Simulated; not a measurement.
# I6Cs2Te, a composed functional: a self-consistent calculation at fixed positions

Program: an electronic-structure code (development build), plane waves with its own PAW datasets. The cell is a known structure type with other elements put in, at an estimated volume, with no exact symmetry. It was generated, and needn't be a real material.

## Input

Lengths are in Å, energies in eV and positions fractional. Keys for the starting density, mixing and convergence are left out.

```yaml
crystal:
  lattice:
    - [-0.03441623, 5.66009031, 5.8666104]
    - [5.40321356, 0.18413366, 5.64806051]
    - [5.6308376, 5.66916445, -0.04349038]
  atoms:
    - { symbol: I, position: [0.76475, 0.211542, 0.275796] }
    - { symbol: I, position: [0.242226, 0.731292, 0.263689] }
    - { symbol: I, position: [0.261153, 0.751823, 0.709598] }
    - { symbol: I, position: [0.761253, 0.244884, 0.723862] }
    - { symbol: I, position: [0.233811, 0.249672, 0.744229] }
    - { symbol: I, position: [0.726632, 0.758578, 0.267157] }
    - { symbol: Cs, position: [0.216898, 0.24342, 0.253334] }
    - { symbol: Cs, position: [0.723852, 0.779455, 0.752285] }
    - { symbol: Te, position: [0.99031, 0.009421, 0.005838] }
kpoints:
  mp_grid: { grid: [3, 3, 3], shift: [0.0, 0.0, 0.0] }
magnetization:
  spin_polarized: false
scf:
  occupations: { method: fermi_dirac }
  lower_state_search: "off"
hamiltonian:
  pseudopotentials: { kind: paw }
  xc: { exchange: slater, correlation: lda }
basis:
  ecutwfc: 420
```

## Result

- Free energy: -61978.9065 eV per cell, -6886.5452 eV per atom (its zero depends on the PAW datasets)
- Energy extrapolated to zero smearing: -61978.9042 eV per cell
- Valence electrons: 136
- k-points at the start of the run: 14
- Spin: not polarised

Electrons near each atom are the smooth valence density's integral over a sphere (radii in Å: I 1.40, Cs 1.40, Te 1.40). The spheres may overlap, only waves up to 11 Å⁻¹ are summed, and the values aren't ionic charges.

| Atom | Electrons |
|---|---|
| I 1 | 15.15 |
| I 2 | 15.10 |
| I 3 | 15.08 |
| I 4 | 15.10 |
| I 5 | 15.11 |
| I 6 | 15.08 |
| Cs 7 | 6.67 |
| Cs 8 | 6.67 |
| Te 9 | 14.02 |

Long-wave Fourier components of the smooth valence density, as the integral over the cell of the density times exp(-iG·r), in electrons:

| h k l | d, Å | Re | Im |
|---|---|---|---|
| 0 0 1 | 6.604 | 1.71 | -0.79 |
| 1 0 0 | 6.580 | 15.6 | 0.70 |
| 1 1 1 | 6.536 | 10.9 | -0.62 |
| 0 1 0 | 6.253 | 18.5 | -0.45 |
| 1 1 0 | 5.772 | 29.4 | -1.48 |
| 1 0 1 | 5.568 | 28.7 | -1.05 |
| 0 1 1 | 5.527 | 29.3 | -3.25 |
| 1 0 -1 | 4.090 | -3.92 | 0.97 |
| 2 1 1 | 4.073 | -4.29 | -4.09 |
| 1 1 2 | 3.995 | -3.01 | -5.91 |
| 0 1 -1 | 3.945 | -5.51 | -0.27 |
| 1 2 1 | 3.901 | -4.45 | -2.13 |
| 1 -1 0 | 3.854 | -4.32 | 14.0 |
| 2 1 0 | 3.521 | 11.0 | 0.63 |

This state isn't known to be the ground state.
